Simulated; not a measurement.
# BaTiO3, r2SCAN: a self-consistent calculation at fixed positions

Program: an electronic-structure code (development build), plane waves with its own PAW datasets. The cell matches entry 1507756 of the Crystallography Open Database, at 0.975 times its volume per atom.

## Input

Lengths are in Å, energies in eV and positions fractional. Keys for the starting density, mixing and convergence are left out.

```yaml
crystal:
  lattice:
    - [3.96674833, 0.0, 0.0]
    - [0.0, 3.96674833, 0.0]
    - [0.0, 0.0, 3.98370661]
  atoms:
    - { symbol: Ba, position: [0.0, 0.0, 0.0] }
    - { symbol: Ti, position: [0.5, 0.5, 0.482] }
    - { symbol: O, position: [0.5, 0.5, 0.016] }
    - { symbol: O, position: [0.5, 0.0, 0.515] }
    - { symbol: O, position: [0.0, 0.5, 0.515] }
kpoints:
  mp_grid: { grid: [5, 5, 5], shift: [0.0, 0.0, 0.5] }
magnetization:
  spin_polarized: false
scf:
  occupations: { method: fermi_dirac }
  lower_state_search: "off"
hamiltonian:
  pseudopotentials: { kind: paw }
  xc: r2scan
basis:
  ecutwfc: 500
```

## Result

- Free energy: -10183.7894 eV per cell, -2036.7579 eV per atom (its zero depends on the PAW datasets)
- Energy extrapolated to zero smearing: -10183.7894 eV per cell
- Valence electrons: 40
- k-points at the start of the run: 18
- Spin: not polarised

Electrons near each atom are the smooth valence density's integral over a sphere (radii in Å: Ba 1.40, Ti 1.40, O 0.95). The spheres may overlap, only waves up to 11 Å⁻¹ are summed, and the values aren't ionic charges.

| Atom | Electrons |
|---|---|
| Ba 1 | 7.45 |
| Ti 2 | 11.84 |
| O 3 | 5.77 |
| O 4 | 5.76 |
| O 5 | 5.76 |

Long-wave Fourier components of the smooth valence density, as its integral over the cell times exp(-iG·r), in electrons:

| h k l | d, Å | Re | Im |
|---|---|---|---|
| 0 0 1 | 3.984 | -8.46 | -0.53 |
| 0 1 0 | 3.967 | -8.51 | 0.00 |
| 1 0 0 | 3.967 | -8.51 | 0.00 |
| 0 1 1 | 2.811 | 5.41 | 1.23 |
| 0 1 -1 | 2.811 | 5.41 | -1.23 |
| 1 0 1 | 2.811 | 5.41 | 1.23 |
| 1 0 -1 | 2.811 | 5.41 | -1.23 |
| 1 1 0 | 2.805 | 5.40 | 0.00 |
| 1 -1 0 | 2.805 | 5.40 | 0.00 |
| 1 1 1 | 2.293 | 7.02 | -1.70 |
| 1 1 -1 | 2.293 | 7.02 | 1.70 |
| 1 -1 1 | 2.293 | 7.02 | -1.70 |
| 1 -1 -1 | 2.293 | 7.02 | 1.70 |
| 0 0 2 | 1.992 | 14.4 | -0.72 |

This state isn't known to be the ground state.
